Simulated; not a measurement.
# CrSe, ωPBEh: a self-consistent calculation at fixed positions

Program: an electronic-structure code (development build), plane waves with its own PAW datasets. The cell is a known structure type with other elements put in, at an estimated volume. It was generated, and needn't be a real material.

## Input

Lengths are in Å, energies in eV and positions fractional. Keys for the starting density, mixing and convergence are left out.

```yaml
crystal:
  lattice:
    - [0.0, 2.880659, 2.880659]
    - [2.880659, 0.0, 2.880659]
    - [2.880659, 2.880659, 0.0]
  atoms:
    - { symbol: Cr, position: [0.0, 0.0, 0.0], spin: 3.0 }
    - { symbol: Se, position: [0.25, 0.25, 0.25] }
kpoints:
  mp_grid: { grid: [5, 5, 5], shift: [0, 0, 0] }
magnetization:
  spin_polarized: true
scf:
  occupations: { method: gaussian, width: 0.0139 }
hamiltonian:
  pseudopotentials: { kind: paw }
  xc: wpbeh
basis:
  ecutwfc: 420
```

## Result

- Free energy: -8848.6834 eV per cell, -4424.3417 eV per atom (its zero depends on the PAW datasets)
- Energy extrapolated to zero smearing: -8848.6834 eV per cell
- Valence electrons: 30
- k-points at the start of the run: 10
- Spin: collinear
- Total spin moment of the cell: about 4.0 μB

Electrons near each atom are the smooth valence density's integral over a sphere (radii in Å: Cr 1.40, Se 1.40). The spheres may overlap, only waves up to 11 Å⁻¹ are summed, and the values aren't ionic charges. The spin moments are the program's own, from other spheres that don't overlap.

| Atom | Electrons | Spin moment, μB |
|---|---|---|
| Cr 1 | 13.12 | 3.61 |
| Se 2 | 15.20 | -0.19 |

Long-wave Fourier components of the smooth valence density, as the integral over the cell of the density times exp(-iG·r), in electrons:

| h k l | d, Å | Re | Im |
|---|---|---|---|
| 0 0 1 | 3.326 | 9.97 | -11.6 |
| 0 1 0 | 3.326 | 9.95 | -11.6 |
| 1 0 0 | 3.326 | 9.97 | -11.6 |
| 1 1 1 | 3.326 | 9.97 | 11.6 |
| 0 1 1 | 2.881 | -1.44 | -0.01 |
| 1 0 1 | 2.881 | -1.44 | 0.01 |
| 1 1 0 | 2.881 | -1.44 | -0.01 |
| 0 1 -1 | 2.037 | 14.7 | -0.01 |
| 1 0 -1 | 2.037 | 14.8 | 0.00 |
| 1 1 2 | 2.037 | 14.8 | 0.00 |
| 1 2 1 | 2.037 | 14.7 | -0.01 |
| 1 -1 0 | 2.037 | 14.7 | 0.01 |
| 2 1 1 | 2.037 | 14.8 | 0.00 |
| 0 1 2 | 1.737 | 5.67 | 6.63 |

This state isn't known to be the ground state.
